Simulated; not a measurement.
# MnCl2, a composed functional: a self-consistent calculation at fixed positions

Program: an electronic-structure code (development build), plane waves with its own PAW datasets. The cell matches entry 9009130 of the Crystallography Open Database, at 0.989 times its volume per atom.

## Input

Lengths are in Å, energies in eV and positions fractional. Keys for the starting density, mixing and convergence are left out.

```yaml
crystal:
  lattice:
    - [1.83646108, 1.06028474, 5.80266895]
    - [-1.83646108, 1.06028474, 5.80266895]
    - [0.0, -2.12055951, 5.80266895]
  atoms:
    - { symbol: Mn, position: [0.0, 0.0, 0.0] }
    - { symbol: Cl, position: [0.25, 0.25, 0.25] }
    - { symbol: Cl, position: [0.75, 0.75, 0.75] }
kpoints:
  mp_grid: { grid: [6, 6, 6], shift: [0.0, 0.0, 0.0] }
magnetization:
  spin_polarized: false
scf:
  occupations: { method: gaussian, width: 0.2526 }
  lower_state_search: "off"
hamiltonian:
  pseudopotentials: { kind: paw }
  xc: { exchange: rpbe, correlation: lda }
basis:
  ecutwfc: 420
```

## Result

- Free energy: -6134.1789 eV per cell, -2044.7263 eV per atom (its zero depends on the PAW datasets)
- Energy extrapolated to zero smearing: -6134.0715 eV per cell
- Valence electrons: 29
- k-points at the start of the run: 32
- Spin: not polarised

Electrons near each atom are the smooth valence density's integral over a sphere (radii in Å: Mn 1.40, Cl 1.28). The spheres may overlap, only waves up to 11 Å⁻¹ are summed, and the values aren't ionic charges.

| Atom | Electrons |
|---|---|
| Mn 1 | 13.97 |
| Cl 2 | 6.22 |
| Cl 3 | 6.22 |

Long-wave Fourier components of the smooth valence density, as its integral over the cell times exp(-iG·r), in electrons:

| h k l | d, Å | Re | Im |
|---|---|---|---|
| 1 1 1 | 5.803 | 13.3 | 0.00 |
| 1 0 0 | 3.129 | 10.6 | 0.00 |
| 0 0 1 | 3.129 | 10.6 | 0.00 |
| 0 1 0 | 3.129 | 10.6 | 0.00 |
| 1 0 1 | 2.988 | 3.36 | 0.00 |
| 1 1 0 | 2.988 | 3.36 | 0.00 |
| 0 1 1 | 2.988 | 3.36 | 0.00 |
| 2 2 2 | 2.901 | 3.50 | 0.00 |
| 2 1 1 | 2.568 | 14.8 | 0.00 |
| 1 2 1 | 2.568 | 14.8 | 0.00 |
| 1 1 2 | 2.568 | 14.8 | 0.00 |
| 2 1 2 | 2.348 | 8.71 | 0.00 |
| 2 2 1 | 2.348 | 8.71 | 0.00 |
| 1 2 2 | 2.348 | 8.71 | 0.00 |

This state isn't known to be the ground state.
